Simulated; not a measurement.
# C6H6, a composed functional: a self-consistent calculation at fixed positions

Program: an electronic-structure code (development build), plane waves with its own PAW datasets. The system is an isolated atom, molecule or cluster in a periodic box.

## Input

Lengths are in Å, energies in eV and positions fractional. Keys for the starting density, mixing and convergence are left out.

```yaml
crystal:
  lattice:
    - [14.255761, 0.0, 0.0]
    - [0.0, 15.035736, 0.0]
    - [0.0, 0.0, 13.7749]
  atoms:
    - { symbol: C, position: [0.495544425, 0.582589832, 0.541108351] }
    - { symbol: C, position: [0.427794588, 0.55506365, 0.474969217] }
    - { symbol: C, position: [0.432961235, 0.473314278, 0.431205387] }
    - { symbol: C, position: [0.506551822, 0.414059307, 0.455213226] }
    - { symbol: C, position: [0.576389435, 0.439459674, 0.52520869] }
    - { symbol: C, position: [0.568156761, 0.525503025, 0.569179559] }
    - { symbol: H, position: [0.490455437, 0.649651325, 0.575290108] }
    - { symbol: H, position: [0.369517287, 0.603960201, 0.458652168] }
    - { symbol: H, position: [0.379693951, 0.450308029, 0.382416583] }
    - { symbol: H, position: [0.509471164, 0.350348675, 0.423884736] }
    - { symbol: H, position: [0.630482713, 0.398573194, 0.542230372] }
    - { symbol: H, position: [0.61983005, 0.546931326, 0.617583417] }
kpoints:
  mp_grid: { grid: [1, 1, 1], shift: [0.0, 0.0, 0.0] }
magnetization:
  spin_polarized: false
scf:
  occupations: { method: fermi_dirac }
  lower_state_search: "off"
hamiltonian:
  pseudopotentials: { kind: paw }
  xc:
    exchange: { pbe: { weight: 1.0, kappa: 1.062, mu: 0.2446 } }
    correlation: { pbe: { weight: 1.0, beta: 0.067 } }
basis:
  ecutwfc: 420
```

## Result

- Free energy: -1613.7970 eV per cell, -134.4831 eV per atom (its zero depends on the PAW datasets)
- Energy extrapolated to zero smearing: -1613.7970 eV per cell
- Valence electrons: 30
- k-points at the start of the run: 1
- Spin: not polarised

Electrons near each atom are the smooth valence density's integral over a sphere (radii in Å: C 1.06, H 0.66). The spheres may overlap, only waves up to 11 Å⁻¹ are summed, and the values aren't ionic charges.

| Atom | Electrons |
|---|---|
| C 1 | 4.66 |
| C 2 | 4.70 |
| C 3 | 4.71 |
| C 4 | 4.62 |
| C 5 | 4.63 |
| C 6 | 4.66 |
| H 7 | 0.85 |
| H 8 | 0.83 |
| H 9 | 0.90 |
| H 10 | 0.93 |
| H 11 | 0.98 |
| H 12 | 0.94 |

Long-wave Fourier components of the smooth valence density, as its integral over the cell times exp(-iG·r), in electrons:

| h k l | d, Å | Re | Im |
|---|---|---|---|
| 0 1 0 | 15.036 | -26.4 | -0.23 |
| 1 0 0 | 14.256 | -26.6 | 0.16 |
| 0 0 1 | 13.775 | -27.3 | -0.08 |
| 1 1 0 | 10.345 | 24.8 | 0.05 |
| 1 -1 0 | 10.345 | 22.0 | -0.33 |
| 0 1 1 | 10.157 | 22.2 | 0.25 |
| 0 1 -1 | 10.157 | 25.9 | 0.14 |
| 1 0 1 | 9.906 | 21.4 | -0.07 |
| 1 0 -1 | 9.906 | 27.2 | -0.24 |
| 1 1 1 | 8.272 | -18.2 | -0.09 |
| 1 1 -1 | 8.272 | -27.3 | 0.01 |
| 1 -1 1 | 8.272 | -19.1 | 0.22 |
| 1 -1 -1 | 8.272 | -20.9 | 0.36 |
| 0 2 0 | 7.518 | 17.6 | 0.33 |

This state isn't known to be the ground state.
